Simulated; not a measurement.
# InPt2La, a composed functional: a self-consistent calculation at fixed positions

Program: an electronic-structure code (development build), plane waves with its own PAW datasets. The cell is a known structure type with other elements put in, then strained and with its atoms displaced. It was generated, and needn't be a real material.

## Input

Lengths are in Å, energies in eV and positions fractional. Keys for the starting density, mixing and convergence are left out.

```yaml
crystal:
  lattice:
    - [-0.012053, 3.634093, 3.565439]
    - [3.450635, 0.025213, 3.528173]
    - [3.466288, 3.612479, 0.009561]
  atoms:
    - { symbol: In, position: [0.046046, 0.980723, 0.976167] }
    - { symbol: Pt, position: [0.211105, 0.204729, 0.316739] }
    - { symbol: Pt, position: [0.763922, 0.696079, 0.738927] }
    - { symbol: La, position: [0.490777, 0.483706, 0.481343] }
kpoints:
  mp_grid: { grid: [3, 3, 3], shift: [0, 0, 0] }
magnetization:
  spin_polarized: false
scf:
  occupations: { method: methfessel_paxton, width: 0.0389 }
hamiltonian:
  pseudopotentials: { kind: paw }
  xc:
    exchange: pbe
    correlation: pbe
    exx: { coeff: 0.377, omega: 0.114 }
basis:
  ecutwfc: 420
```

## Result

The hybrid ran on the mesh above. Its free energy and density were then corrected to a 5×5×5 mesh, by adding the change that a PBE run showed between the two meshes.

- Free energy: -36916.7763 eV per cell, -9229.1941 eV per atom (its zero depends on the PAW datasets)
- Valence electrons: 60
- k-points at the start of the run: 14
- Spin: not polarised

Electrons near each atom are the smooth valence density's integral over a sphere (radii in Å: In 1.40, Pt 1.40, La 1.40). The spheres may overlap, only waves up to 11 Å⁻¹ are summed, and the values aren't ionic charges.

| Atom | Electrons |
|---|---|
| In 1 | 11.41 |
| Pt 2 | 17.03 |
| Pt 3 | 17.00 |
| La 4 | 8.21 |

Long-wave Fourier components of the smooth valence density, as its integral over the cell times exp(-iG·r), in electrons:

| h k l | d, Å | Re | Im |
|---|---|---|---|
| 1 0 0 | 4.112 | 7.47 | -2.68 |
| 1 1 1 | 4.093 | 6.39 | -1.22 |
| 0 0 1 | 4.080 | -3.25 | 1.85 |
| 0 1 0 | 4.055 | 2.60 | 0.30 |
| 1 0 1 | 3.610 | -11.5 | 2.17 |
| 1 1 0 | 3.542 | -9.45 | -10.1 |
| 0 1 1 | 3.464 | -10.6 | 0.11 |
| 2 1 1 | 2.545 | 26.3 | 4.26 |
| 0 1 -1 | 2.512 | 24.6 | 8.03 |
| 1 1 2 | 2.501 | 25.6 | 2.52 |
| 1 -1 0 | 2.498 | 25.5 | -6.70 |
| 1 0 -1 | 2.486 | 24.1 | 1.29 |
| 1 2 1 | 2.467 | 23.7 | 10.4 |
| 2 0 1 | 2.174 | 1.84 | -2.67 |

This state isn't known to be the ground state.
